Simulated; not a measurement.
# Ni6Nb2, a composed functional: a self-consistent calculation at fixed positions

Program: an electronic-structure code (development build), plane waves with its own PAW datasets. The cell matches entry 1537949 of the Crystallography Open Database, at 0.971 times its volume per atom.

## Input

Lengths are in Å, energies in eV and positions fractional. Keys for the starting density, mixing and convergence are left out.

```yaml
crystal:
  lattice:
    - [5.06522024, 0.0, 0.0]
    - [0.0, 4.21771662, 0.0]
    - [0.0, 0.0, 4.51968928]
  atoms:
    - { symbol: Ni, position: [0.25, 0.0, 0.833] }
    - { symbol: Ni, position: [0.75, 0.0, 0.833] }
    - { symbol: Ni, position: [0.75, 0.5, 0.167] }
    - { symbol: Ni, position: [0.25, 0.5, 0.167] }
    - { symbol: Nb, position: [0.0, 0.0, 0.33] }
    - { symbol: Nb, position: [0.5, 0.5, 0.67] }
    - { symbol: Ni, position: [0.0, 0.5, 0.67] }
    - { symbol: Ni, position: [0.5, 0.0, 0.33] }
kpoints:
  mp_grid: { grid: [4, 4, 4], shift: [0.0, 0.0, 0.0] }
magnetization:
  spin_polarized: false
scf:
  occupations: { method: tetrahedron }
  lower_state_search: "off"
hamiltonian:
  pseudopotentials: { kind: paw }
  xc: { exchange: r2scan, correlation: pbe }
basis:
  ecutwfc: 500
```

## Result

- Free energy: -44196.1681 eV per cell, -5524.5210 eV per atom (its zero depends on the PAW datasets)
- Valence electrons: 134
- k-points at the start of the run: 27
- Spin: not polarised

Electrons near each atom are the smooth valence density's integral over a sphere (radii in Å: Ni 1.38, Nb 1.40). The spheres may overlap, only waves up to 11 Å⁻¹ are summed, and the values aren't ionic charges.

| Atom | Electrons |
|---|---|
| Ni 1 | 18.09 |
| Ni 2 | 18.09 |
| Ni 3 | 18.09 |
| Ni 4 | 18.09 |
| Nb 5 | 11.65 |
| Nb 6 | 11.65 |
| Ni 7 | 18.10 |
| Ni 8 | 18.10 |

Long-wave Fourier components of the smooth valence density, as its integral over the cell times exp(-iG·r), in electrons:

| h k l | d, Å | Re | Im |
|---|---|---|---|
| 0 0 1 | 4.520 | 7.06 | 0.00 |
| 1 0 1 | 3.372 | 0.00 | 11.8 |
| 1 0 -1 | 3.372 | 0.00 | -11.8 |
| 1 1 0 | 3.241 | -13.6 | 0.00 |
| 1 -1 0 | 3.241 | -13.6 | 0.00 |
| 0 1 1 | 3.084 | 0.00 | 11.6 |
| 0 1 -1 | 3.084 | 0.00 | -11.6 |
| 1 1 1 | 2.634 | 6.76 | 0.00 |
| 1 1 -1 | 2.634 | 6.76 | 0.00 |
| 1 -1 1 | 2.634 | 6.76 | 0.00 |
| 1 -1 -1 | 2.634 | 6.76 | 0.00 |
| 2 0 0 | 2.533 | -13.9 | 0.00 |
| 0 0 2 | 2.260 | -40.3 | 0.00 |
| 2 0 1 | 2.209 | -37.7 | 0.00 |

This state isn't known to be the ground state.
